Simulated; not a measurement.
# KTe, a composed functional: a self-consistent calculation at fixed positions

Program: an electronic-structure code (development build), plane waves with its own PAW datasets. The cell is a known structure type with other elements put in, at an estimated volume. It was generated, and needn't be a real material.

## Input

Lengths are in Å, energies in eV and positions fractional. Keys for the starting density, mixing and convergence are left out.

```yaml
crystal:
  lattice:
    - [0.0, 3.331417, 3.331417]
    - [3.331417, 0.0, 3.331417]
    - [3.331417, 3.331417, 0.0]
  atoms:
    - { symbol: K, position: [0.0, 0.0, 0.0] }
    - { symbol: Te, position: [0.5, 0.5, 0.5] }
kpoints:
  mp_grid: { grid: [3, 3, 3], shift: [0, 0, 0] }
magnetization:
  spin_polarized: false
scf:
  occupations: { method: methfessel_paxton, width: 0.0873 }
hamiltonian:
  pseudopotentials: { kind: paw }
  xc:
    exchange: hjs_pbesol
    correlation: pbesol
    exx: { coeff: 0.306, omega: 0.216 }
basis:
  ecutwfc: 420
```

## Result

The hybrid ran on the mesh above. Its free energy and density were then corrected to a 5×5×5 mesh, by adding the change that a PBEsol run showed between the two meshes.

- Free energy: -8458.1652 eV per cell, -4229.0826 eV per atom (its zero depends on the PAW datasets)
- Valence electrons: 25
- k-points at the start of the run: 4
- Spin: not polarised

Electrons near each atom are the smooth valence density's integral over a sphere (radii in Å: K 1.40, Te 1.40). The spheres may overlap, only waves up to 11 Å⁻¹ are summed, and the values aren't ionic charges.

| Atom | Electrons |
|---|---|
| K 1 | 7.88 |
| Te 2 | 14.02 |

Long-wave Fourier components of the smooth valence density, as its integral over the cell times exp(-iG·r), in electrons:

| h k l | d, Å | Re | Im |
|---|---|---|---|
| 0 1 0 | 3.847 | -5.23 | 0.00 |
| 1 0 0 | 3.847 | -5.23 | 0.00 |
| 1 1 1 | 3.847 | -5.23 | 0.00 |
| 0 0 1 | 3.847 | -5.23 | 0.00 |
| 0 1 1 | 3.331 | 15.7 | 0.00 |
| 1 0 1 | 3.331 | 15.7 | 0.00 |
| 1 1 0 | 3.331 | 15.7 | 0.00 |
| 1 -1 0 | 2.356 | 11.2 | 0.00 |
| 0 1 -1 | 2.356 | 11.2 | 0.00 |
| 1 0 -1 | 2.356 | 11.2 | 0.00 |
| 1 2 1 | 2.356 | 11.2 | 0.00 |
| 2 1 1 | 2.356 | 11.2 | 0.00 |
| 1 1 2 | 2.356 | 11.2 | 0.00 |
| 0 2 1 | 2.009 | -3.02 | 0.00 |

A later search on this cell and these settings reached a state 24 meV per atom lower, so the state above isn't the ground state.
